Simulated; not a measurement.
# TlCdN3O6Bi, r2SCAN: a self-consistent calculation at fixed positions

Program: an electronic-structure code (development build), plane waves with its own PAW datasets. The cell is a crystal's, with a point defect. It was generated, and needn't be a real material.

## Input

Lengths are in Å, energies in eV and positions fractional. Keys for the starting density, mixing and convergence are left out.

```yaml
crystal:
  lattice:
    - [5.81084, 0.078689, -0.184442]
    - [0.078689, 6.021221, -0.038005]
    - [-0.184442, -0.038005, 5.883871]
  atoms:
    - { symbol: Tl, position: [0.00376, 0.006719, 0.003471] }
    - { symbol: Cd, position: [0.499174, 0.5034, 0.496041] }
    - { symbol: "N", position: [0.999786, 0.499077, 0.499885] }
    - { symbol: "N", position: [0.4948, 0.001335, 0.510334] }
    - { symbol: "N", position: [0.502887, 0.498749, 0.995795] }
    - { symbol: O, position: [0.008176, 0.23789, 0.496691] }
    - { symbol: O, position: [0.000209, 0.760623, 0.495463] }
    - { symbol: O, position: [0.506158, 0.996718, 0.243822] }
    - { symbol: O, position: [0.499587, 0.996209, 0.76332] }
    - { symbol: O, position: [0.23555, 0.496326, 0.999936] }
    - { symbol: O, position: [0.761772, 0.498426, 0.000872] }
    - { symbol: Bi, position: [0.650778, 0.752524, 0.870583] }
kpoints:
  mp_grid: { grid: [3, 3, 3], shift: [0.0, 0.0, 0.0] }
magnetization:
  spin_polarized: false
scf:
  occupations: { method: fermi_dirac }
  lower_state_search: "off"
hamiltonian:
  pseudopotentials: { kind: paw }
  xc: r2scan
total_charge: -1
basis:
  ecutwfc: 500
```

## Result

- Free energy: -36661.4281 eV per cell, -3055.1190 eV per atom (its zero depends on the PAW datasets)
- Energy extrapolated to zero smearing: -36661.1768 eV per cell
- Valence electrons: 100
- k-points at the start of the run: 14
- Spin: not polarised

Electrons near each atom are the smooth valence density's integral over a sphere (radii in Å: Tl 1.40, Cd 1.40, N 1.02, O 0.95, Bi 1.40). The spheres may overlap, only waves up to 11 Å⁻¹ are summed, and the values aren't ionic charges.

| Atom | Electrons |
|---|---|
| Tl 1 | 11.21 |
| Cd 2 | 18.57 |
| N 3 | 4.57 |
| N 4 | 4.74 |
| N 5 | 5.08 |
| O 6 | 5.40 |
| O 7 | 5.42 |
| O 8 | 5.45 |
| O 9 | 5.87 |
| O 10 | 5.45 |
| O 11 | 5.85 |
| Bi 12 | 14.16 |

Long-wave Fourier components of the smooth valence density, as its integral over the cell times exp(-iG·r), in electrons:

| h k l | d, Å | Re | Im |
|---|---|---|---|
| 0 1 0 | 6.019 | -10.5 | 12.2 |
| 0 0 1 | 5.875 | -2.34 | 8.22 |
| 1 0 0 | 5.801 | -17.6 | 9.29 |
| 1 0 -1 | 4.264 | 12.9 | 10.9 |
| 1 1 0 | 4.232 | 1.82 | -7.05 |
| 0 1 -1 | 4.229 | 18.2 | 5.84 |
| 0 1 1 | 4.180 | 3.14 | 6.42 |
| 1 -1 0 | 4.124 | 19.2 | 6.84 |
| 1 0 1 | 4.004 | 0.97 | 1.21 |
| 1 1 -1 | 3.525 | -7.08 | 2.40 |
| 1 -1 -1 | 3.435 | 10.2 | -1.13 |
| 1 1 1 | 3.349 | 0.63 | -9.23 |
| 1 -1 1 | 3.318 | 2.62 | 8.02 |
| 0 2 0 | 3.010 | 30.9 | -0.40 |

This state isn't known to be the ground state.
